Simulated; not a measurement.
# IrO5Ba2Sr, a composed functional: a self-consistent calculation at fixed positions

Program: an electronic-structure code (development build), plane waves with its own PAW datasets. The cell is a crystal's, with a point defect. It was generated, and needn't be a real material.

## Input

Lengths are in Å, energies in eV and positions fractional. Keys for the starting density, mixing and convergence are left out.

```yaml
crystal:
  lattice:
    - [5.873074, -0.046006, 0.035208]
    - [2.853788, 5.089144, 0.047493]
    - [2.909527, 1.693121, 4.870642]
  atoms:
    - { symbol: Ir, position: [0.508518, 0.507574, 0.507172] }
    - { symbol: O, position: [0.715265, 0.733423, 0.271033] }
    - { symbol: O, position: [0.282195, 0.70736, 0.726435] }
    - { symbol: O, position: [0.708766, 0.277424, 0.710527] }
    - { symbol: O, position: [0.293052, 0.72358, 0.260631] }
    - { symbol: O, position: [0.710139, 0.267824, 0.292933] }
    - { symbol: Ba, position: [0.245772, 0.251362, 0.259938] }
    - { symbol: Ba, position: [0.742414, 0.744305, 0.725561] }
    - { symbol: Sr, position: [0.003947, 0.010262, 0.9802] }
kpoints:
  mp_grid: { grid: [4, 4, 4], shift: [0.0, 0.5, 0.5] }
magnetization:
  spin_polarized: false
scf:
  occupations: { method: gaussian, width: 0.0683 }
  lower_state_search: "off"
hamiltonian:
  pseudopotentials: { kind: paw }
  xc: { exchange: rpbe, correlation: none }
basis:
  ecutwfc: 420
```

## Result

- Free energy: -29880.4591 eV per cell, -3320.0510 eV per atom (its zero depends on the PAW datasets)
- Energy extrapolated to zero smearing: -29880.4484 eV per cell
- Valence electrons: 77
- k-points at the start of the run: 32
- Spin: not polarised

Electrons near each atom are the smooth valence density's integral over a sphere (radii in Å: Ir 1.40, O 0.95, Ba 1.40, Sr 1.40). The spheres may overlap, only waves up to 11 Å⁻¹ are summed, and the values aren't ionic charges.

| Atom | Electrons |
|---|---|
| Ir 1 | 17.89 |
| O 2 | 5.82 |
| O 3 | 5.87 |
| O 4 | 5.93 |
| O 5 | 5.73 |
| O 6 | 5.75 |
| Ba 7 | 7.39 |
| Ba 8 | 7.41 |
| Sr 9 | 8.31 |

Long-wave Fourier components of the smooth valence density, as its integral over the cell times exp(-iG·r), in electrons:

| h k l | d, Å | Re | Im |
|---|---|---|---|
| 1 0 0 | 4.848 | -12.9 | 5.83 |
| 0 0 1 | 4.843 | -12.4 | -4.22 |
| 0 1 0 | 4.809 | -11.0 | 5.55 |
| 1 1 1 | 4.775 | -9.98 | 7.24 |
| 1 0 1 | 4.201 | 14.1 | -2.18 |
| 0 1 1 | 4.197 | 14.0 | -0.78 |
| 1 1 0 | 4.122 | 23.9 | -2.93 |
| 1 -1 0 | 2.978 | 8.97 | 1.32 |
| 1 0 -1 | 2.966 | 17.4 | -3.84 |
| 1 1 2 | 2.960 | 8.29 | -1.11 |
| 0 1 -1 | 2.949 | 16.8 | 0.02 |
| 2 1 1 | 2.936 | 17.3 | -2.69 |
| 1 2 1 | 2.917 | 16.4 | -2.76 |
| 1 -1 -1 | 2.542 | -3.54 | 3.40 |

This state isn't known to be the ground state.
